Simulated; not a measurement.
# NiPt3Ca2, PBE: a self-consistent calculation at fixed positions

Program: an electronic-structure code (development build), plane waves with its own PAW datasets. The cell is a known structure type with other elements put in, then strained and with its atoms displaced. It was generated, and needn't be a real material.

## Input

Lengths are in Å, energies in eV and positions fractional. Keys for the starting density, mixing and convergence are left out.

```yaml
crystal:
  lattice:
    - [2.593871, 2.506096, 0.001073]
    - [2.630137, -2.544556, 0.026069]
    - [1.599006, 0.04665, -11.761852]
  atoms:
    - { symbol: Ni, position: [0.706128, 0.719345, 0.491314] }
    - { symbol: Pt, position: [0.181937, 0.172542, 0.506732] }
    - { symbol: Pt, position: [0.8284, 0.858866, 0.318917] }
    - { symbol: Ca, position: [0.334388, 0.310623, 0.277825] }
    - { symbol: Ca, position: [0.18551, 0.173028, 0.723418] }
    - { symbol: Pt, position: [0.752511, 0.707902, 0.663889] }
kpoints:
  mp_grid: { grid: [5, 5, 2], shift: [0.5, 0.5, 0.0] }
magnetization:
  spin_polarized: false
scf:
  occupations: { method: fermi_dirac }
  lower_state_search: "off"
hamiltonian:
  pseudopotentials: { kind: paw }
  xc: pbe
basis:
  ecutwfc: 420
```

## Result

- Free energy: -47039.3732 eV per cell, -7839.8955 eV per atom (its zero depends on the PAW datasets)
- Energy extrapolated to zero smearing: -47039.2910 eV per cell
- Valence electrons: 92
- k-points at the start of the run: 26
- Spin: not polarised

Electrons near each atom are the smooth valence density's integral over a sphere (radii in Å: Ni 1.38, Pt 1.40, Ca 1.40). The spheres may overlap, only waves up to 11 Å⁻¹ are summed, and the values aren't ionic charges.

| Atom | Electrons |
|---|---|
| Ni 1 | 18.87 |
| Pt 2 | 17.06 |
| Pt 3 | 17.44 |
| Ca 4 | 9.02 |
| Ca 5 | 8.98 |
| Pt 6 | 17.42 |

Long-wave Fourier components of the smooth valence density, as its integral over the cell times exp(-iG·r), in electrons:

| h k l | d, Å | Re | Im |
|---|---|---|---|
| 0 0 1 | 11.770 | -54.5 | -1.10 |
| 0 0 2 | 5.885 | -1.23 | -1.32 |
| 0 0 3 | 3.923 | 5.11 | 3.40 |
| 0 1 0 | 3.645 | 8.42 | 13.6 |
| 1 0 0 | 3.588 | 6.59 | 14.9 |
| 0 1 1 | 3.567 | -5.33 | -15.8 |
| 1 0 1 | 3.529 | -2.70 | -10.8 |
| 0 1 -1 | 3.402 | -4.08 | -7.10 |
| 1 0 -1 | 3.343 | -4.30 | -12.3 |
| 0 1 2 | 3.222 | -0.26 | 8.36 |
| 1 0 2 | 3.204 | -1.95 | 2.16 |
| 0 1 -2 | 2.988 | -1.89 | -2.45 |
| 0 0 4 | 2.942 | 24.8 | -0.69 |
| 1 0 -2 | 2.939 | -1.98 | 0.21 |

This state isn't known to be the ground state.
